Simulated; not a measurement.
# Ge2Lu2Au2, PBE: a self-consistent calculation at fixed positions

Program: an electronic-structure code (development build), plane waves with its own PAW datasets. The cell is strained, with displaced atoms. It was generated, and needn't be a real material.

## Input

Lengths are in Å, energies in eV and positions fractional. Keys for the starting density, mixing and convergence are left out.

```yaml
crystal:
  lattice:
    - [4.356794, -0.023635, -0.011738]
    - [-2.198866, 3.745329, -0.022629]
    - [-0.019075, -0.053476, 7.046882]
  atoms:
    - { symbol: Ge, position: [0.330273, 0.656446, 0.301162] }
    - { symbol: Ge, position: [0.674956, 0.310839, 0.782724] }
    - { symbol: Lu, position: [0.013858, 0.010457, 0.99631] }
    - { symbol: Lu, position: [0.984741, 0.97499, 0.496445] }
    - { symbol: Au, position: [0.335333, 0.666704, 0.700495] }
    - { symbol: Au, position: [0.658422, 0.319518, 0.19748] }
kpoints:
  mp_grid: { grid: [5, 5, 3], shift: [0.0, 0.0, 0.0] }
magnetization:
  spin_polarized: false
scf:
  occupations: { method: fermi_dirac }
  lower_state_search: "off"
hamiltonian:
  pseudopotentials: { kind: paw }
  xc: pbe
basis:
  ecutwfc: 420
```

## Result

- Free energy: -64357.6337 eV per cell, -10726.2723 eV per atom (its zero depends on the PAW datasets)
- Energy extrapolated to zero smearing: -64357.6144 eV per cell
- Valence electrons: 116
- k-points at the start of the run: 38
- Spin: not polarised

Electrons near each atom are the smooth valence density's integral over a sphere (radii in Å: Ge 1.40, Lu 1.40, Au 1.40). The spheres may overlap, only waves up to 11 Å⁻¹ are summed, and the values aren't ionic charges.

| Atom | Electrons |
|---|---|
| Ge 1 | 13.20 |
| Ge 2 | 13.23 |
| Lu 3 | 22.93 |
| Lu 4 | 22.96 |
| Au 5 | 18.12 |
| Au 6 | 18.08 |

Long-wave Fourier components of the smooth valence density, as the integral over the cell of the density times exp(-iG·r), in electrons:

| h k l | d, Å | Re | Im |
|---|---|---|---|
| 0 0 1 | 7.046 | -1.13 | 0.50 |
| 1 -1 0 | 3.781 | 12.2 | 0.20 |
| 1 0 0 | 3.745 | 13.5 | 0.06 |
| 0 1 0 | 3.733 | 15.4 | 0.15 |
| 0 0 2 | 3.523 | -1.96 | -3.59 |
| 1 -1 1 | 3.336 | -4.78 | -12.3 |
| 1 -1 -1 | 3.328 | 4.46 | -9.02 |
| 1 0 -1 | 3.324 | -2.77 | 7.69 |
| 0 1 -1 | 3.320 | 5.30 | -16.5 |
| 1 0 1 | 3.290 | 3.43 | 8.68 |
| 0 1 1 | 3.278 | -2.44 | -15.0 |
| 1 0 -2 | 2.582 | 44.9 | -4.07 |
| 0 1 -2 | 2.582 | 46.9 | 0.51 |
| 1 -1 2 | 2.581 | 45.7 | 0.90 |

This state isn't known to be the ground state.
